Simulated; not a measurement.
# I4C2H4, PBE: a self-consistent calculation at fixed positions

Program: an electronic-structure code (development build), plane waves with its own PAW datasets. The cell is disordered. It was generated, and needn't be a real material.

## Input

Lengths are in Å, energies in eV and positions fractional. Keys for the starting density, mixing and convergence are left out.

```yaml
crystal:
  lattice:
    - [6.330811, -0.208329, -0.257462]
    - [-0.245511, 5.913121, 0.15175]
    - [-1.312954, -0.117761, 6.871428]
  atoms:
    - { symbol: I, position: [0.335779, 0.773909, 0.55077] }
    - { symbol: I, position: [0.491915, 0.279138, 0.86208] }
    - { symbol: I, position: [0.986973, 0.838743, 0.900737] }
    - { symbol: I, position: [0.078637, 0.261648, 0.293853] }
    - { symbol: C, position: [0.584521, 0.17036, 0.363448] }
    - { symbol: C, position: [0.960465, 0.340547, 0.73774] }
    - { symbol: H, position: [0.547828, 0.778237, 0.944833] }
    - { symbol: H, position: [0.814255, 0.843614, 0.49547] }
    - { symbol: H, position: [0.769152, 0.566306, 0.136258] }
    - { symbol: H, position: [0.712091, 0.97997, 0.137769] }
kpoints:
  mp_grid: { grid: [3, 3, 3], shift: [0.5, 0.5, 0.0] }
magnetization:
  spin_polarized: false
scf:
  occupations: { method: fermi_dirac }
  lower_state_search: "off"
hamiltonian:
  pseudopotentials: { kind: paw }
  xc: pbe
basis:
  ecutwfc: 420
```

## Result

- Free energy: -30594.8581 eV per cell, -3059.4858 eV per atom (its zero depends on the PAW datasets)
- Energy extrapolated to zero smearing: -30594.7206 eV per cell
- Valence electrons: 80
- k-points at the start of the run: 14
- Spin: not polarised

Electrons near each atom are the smooth valence density's integral over a sphere (radii in Å: I 1.40, C 1.06, H 0.66). The spheres may overlap, only waves up to 11 Å⁻¹ are summed, and the values aren't ionic charges.

| Atom | Electrons |
|---|---|
| I 1 | 14.87 |
| I 2 | 14.85 |
| I 3 | 14.85 |
| I 4 | 14.86 |
| C 5 | 2.83 |
| C 6 | 2.82 |
| H 7 | 0.40 |
| H 8 | 0.41 |
| H 9 | 0.40 |
| H 10 | 0.42 |

Long-wave Fourier components of the smooth valence density, as its integral over the cell times exp(-iG·r), in electrons:

| h k l | d, Å | Re | Im |
|---|---|---|---|
| 0 0 1 | 6.814 | 2.08 | 10.3 |
| 1 0 0 | 6.158 | 5.10 | -13.8 |
| 0 1 0 | 5.903 | 6.66 | -5.82 |
| 1 0 -1 | 5.190 | 7.28 | 24.5 |
| 0 1 -1 | 4.464 | 14.0 | -6.93 |
| 0 1 1 | 4.460 | -11.3 | -4.74 |
| 1 -1 0 | 4.427 | 0.38 | -4.81 |
| 1 0 1 | 4.128 | 4.44 | 1.15 |
| 1 1 0 | 4.113 | 8.16 | 5.17 |
| 1 -1 -1 | 4.022 | -2.78 | -19.8 |
| 1 1 -1 | 3.784 | 15.8 | 10.6 |
| 1 -1 1 | 3.465 | 36.1 | -22.1 |
| 0 0 2 | 3.407 | -0.51 | 21.8 |
| 1 0 -2 | 3.316 | -6.35 | -8.28 |

This state isn't known to be the ground state.
